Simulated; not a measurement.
# TeF5Br, PBE: a self-consistent calculation at fixed positions

Program: an electronic-structure code (development build), plane waves with its own PAW datasets. The system is an isolated atom, molecule or cluster in a periodic box.

## Input

Lengths are in Å, energies in eV and positions fractional. Keys for the starting density, mixing and convergence are left out.

```yaml
crystal:
  lattice:
    - [14.317267, 0.0, 0.0]
    - [0.0, 15.795782, 0.0]
    - [0.0, 0.0, 14.315204]
  atoms:
    - { symbol: Te, position: [0.501053341, 0.513533022, 0.498377814] }
    - { symbol: F, position: [0.407924008, 0.531037266, 0.395479861] }
    - { symbol: F, position: [0.395422878, 0.488872843, 0.590142268] }
    - { symbol: F, position: [0.593510103, 0.499705737, 0.604520139] }
    - { symbol: F, position: [0.604577122, 0.544079324, 0.408758496] }
    - { symbol: F, position: [0.492765503, 0.641589454, 0.533347324] }
    - { symbol: Br, position: [0.516776238, 0.358410546, 0.461259711] }
kpoints:
  mp_grid: { grid: [1, 1, 1], shift: [0.0, 0.0, 0.0] }
magnetization:
  spin_polarized: false
scf:
  occupations: { method: gaussian, width: 0.1183 }
  lower_state_search: "off"
hamiltonian:
  pseudopotentials: { kind: paw }
  xc: pbe
basis:
  ecutwfc: 420
```

## Result

- Free energy: -13801.6200 eV per cell, -1971.6600 eV per atom (its zero depends on the PAW datasets)
- Energy extrapolated to zero smearing: -13801.6200 eV per cell
- Valence electrons: 58
- k-points at the start of the run: 1
- Spin: not polarised

Electrons near each atom are the smooth valence density's integral over a sphere (radii in Å: Te 1.40, F 0.96, Br 1.40). The spheres may overlap, only waves up to 11 Å⁻¹ are summed, and the values aren't ionic charges.

| Atom | Electrons |
|---|---|
| Te 1 | 14.13 |
| F 2 | 6.61 |
| F 3 | 6.59 |
| F 4 | 6.60 |
| F 5 | 6.60 |
| F 6 | 6.57 |
| Br 7 | 5.95 |

Long-wave Fourier components of the smooth valence density, as its integral over the cell times exp(-iG·r), in electrons:

| h k l | d, Å | Re | Im |
|---|---|---|---|
| 0 1 0 | 15.796 | -51.5 | 4.37 |
| 1 0 0 | 14.317 | -51.5 | 0.53 |
| 0 0 1 | 14.315 | -51.3 | -0.30 |
| 1 1 0 | 10.608 | 45.3 | -4.24 |
| 1 -1 0 | 10.608 | 45.2 | 3.64 |
| 0 1 1 | 10.607 | 45.0 | -3.92 |
| 0 1 -1 | 10.607 | 45.4 | -3.99 |
| 1 0 1 | 10.123 | 46.0 | -0.20 |
| 1 0 -1 | 10.123 | 45.7 | -0.72 |
| 1 1 1 | 8.523 | -39.6 | 3.78 |
| 1 1 -1 | 8.523 | -40.7 | 3.98 |
| 1 -1 1 | 8.523 | -40.5 | -3.37 |
| 1 -1 -1 | 8.523 | -39.5 | -3.34 |
| 0 2 0 | 7.898 | 36.9 | -8.25 |

This state isn't known to be the ground state.
